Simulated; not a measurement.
# HgCa, PBEsol: a self-consistent calculation at fixed positions

Program: an electronic-structure code (development build), plane waves with its own PAW datasets. The cell is a known structure type with other elements put in, at an estimated volume. It was generated, and needn't be a real material.

## Input

Lengths are in Å, energies in eV and positions fractional. Keys for the starting density, mixing and convergence are left out.

```yaml
crystal:
  lattice:
    - [3.672251, 0.0, 0.0]
    - [0.0, 3.672251, 0.0]
    - [0.0, 0.0, 3.672251]
  atoms:
    - { symbol: Hg, position: [0.0, 0.0, 0.0] }
    - { symbol: Ca, position: [0.5, 0.5, 0.5] }
kpoints:
  mp_grid: { grid: [5, 5, 5], shift: [0.5, 0.5, 0.5] }
magnetization:
  spin_polarized: false
scf:
  occupations: { method: fermi_dirac }
  lower_state_search: "off"
hamiltonian:
  pseudopotentials: { kind: paw }
  xc: pbesol
basis:
  ecutwfc: 420
```

## Result

- Free energy: -15462.9210 eV per cell, -7731.4605 eV per atom (its zero depends on the PAW datasets)
- Energy extrapolated to zero smearing: -15462.8965 eV per cell
- Valence electrons: 30
- k-points at the start of the run: 10
- Spin: not polarised

Electrons near each atom are the smooth valence density's integral over a sphere (radii in Å: Hg 1.40, Ca 1.40). The spheres may overlap, only waves up to 11 Å⁻¹ are summed, and the values aren't ionic charges.

| Atom | Electrons |
|---|---|
| Hg 1 | 18.66 |
| Ca 2 | 8.48 |

Long-wave Fourier components of the smooth valence density, as its integral over the cell times exp(-iG·r), in electrons:

| h k l | d, Å | Re | Im |
|---|---|---|---|
| 0 0 1 | 3.672 | 7.96 | 0.00 |
| 0 1 0 | 3.672 | 7.96 | 0.00 |
| 1 0 0 | 3.672 | 7.96 | 0.00 |
| 0 1 1 | 2.597 | 15.8 | 0.00 |
| 0 1 -1 | 2.597 | 15.8 | 0.00 |
| 1 0 1 | 2.597 | 15.8 | 0.00 |
| 1 0 -1 | 2.597 | 15.8 | 0.00 |
| 1 1 0 | 2.597 | 15.8 | 0.00 |
| 1 -1 0 | 2.597 | 15.8 | 0.00 |
| 1 1 1 | 2.120 | 4.46 | 0.00 |
| 1 1 -1 | 2.120 | 4.46 | 0.00 |
| 1 -1 1 | 2.120 | 4.46 | 0.00 |
| 1 -1 -1 | 2.120 | 4.46 | 0.00 |
| 0 0 2 | 1.836 | 9.79 | 0.00 |

This state isn't known to be the ground state.
